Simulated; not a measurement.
# Nd2Si2Ru2, PBE: a self-consistent calculation at fixed positions

Program: an electronic-structure code (development build), plane waves with its own PAW datasets. The cell is strained, with displaced atoms. It was generated, and needn't be a real material.

## Input

Lengths are in Å, energies in eV and positions fractional. Keys for the starting density, mixing and convergence are left out.

```yaml
crystal:
  lattice:
    - [4.111522, 0.018223, -0.045548]
    - [0.018223, 4.157788, -0.01197]
    - [-0.073873, -0.019414, 6.889121]
  atoms:
    - { symbol: Nd, position: [0.266165, 0.232844, 0.688001] }
    - { symbol: Nd, position: [0.761634, 0.772915, 0.335753] }
    - { symbol: Si, position: [0.234743, 0.232153, 0.16739] }
    - { symbol: Si, position: [0.7449, 0.761209, 0.836935] }
    - { symbol: Ru, position: [0.767578, 0.249004, 0.023458] }
    - { symbol: Ru, position: [0.247285, 0.778192, 0.992274] }
kpoints:
  mp_grid: { grid: [5, 4, 3], shift: [0.5, 0.5, 0.0] }
magnetization:
  spin_polarized: true
scf:
  occupations: { method: fermi_dirac }
hamiltonian:
  pseudopotentials: { kind: paw }
  xc: pbe
basis:
  ecutwfc: 420
```

## Result

- Free energy: -27694.5212 eV per cell, -4615.7535 eV per atom (its zero depends on the PAW datasets)
- Energy extrapolated to zero smearing: -27694.3456 eV per cell
- Valence electrons: 68
- k-points at the start of the run: 30
- Spin: collinear
- Total spin moment of the cell: about 7.4 μB

Electrons near each atom are the smooth valence density's integral over a sphere (radii in Å: Nd 1.40, Si 1.40, Ru 1.40). The spheres may overlap, only waves up to 11 Å⁻¹ are summed, and the values aren't ionic charges. The spin moments are the program's own, from other spheres that don't overlap.

| Atom | Electrons | Spin moment, μB |
|---|---|---|
| Nd 1 | 11.67 | 3.29 |
| Nd 2 | 11.63 | 3.35 |
| Si 3 | 4.25 | -0.01 |
| Si 4 | 3.98 | -0.01 |
| Ru 5 | 15.67 | -0.06 |
| Ru 6 | 15.67 | -0.06 |

Long-wave Fourier components of the smooth valence density, as its integral over the cell times exp(-iG·r), in electrons:

| h k l | d, Å | Re | Im |
|---|---|---|---|
| 0 0 1 | 6.888 | 21.5 | -0.67 |
| 0 1 0 | 4.158 | 4.97 | -0.23 |
| 1 0 0 | 4.111 | 1.43 | -0.04 |
| 0 1 -1 | 3.568 | -7.77 | -0.91 |
| 1 0 -1 | 3.564 | -12.0 | 0.42 |
| 0 1 1 | 3.551 | 10.3 | -1.24 |
| 1 0 1 | 3.497 | 14.8 | -2.80 |
| 0 0 2 | 3.444 | 10.3 | -0.69 |
| 1 1 0 | 2.936 | 4.09 | -1.41 |
| 1 -1 0 | 2.910 | -4.03 | -1.49 |
| 1 1 -1 | 2.720 | 20.8 | -1.66 |
| 1 -1 -1 | 2.692 | -22.9 | -1.52 |
| 1 1 1 | 2.682 | 22.2 | -4.34 |
| 1 -1 1 | 2.670 | -19.6 | 0.70 |

This state isn't known to be the ground state. An open f shell has many self-consistent states, and a run often ends in a higher one.
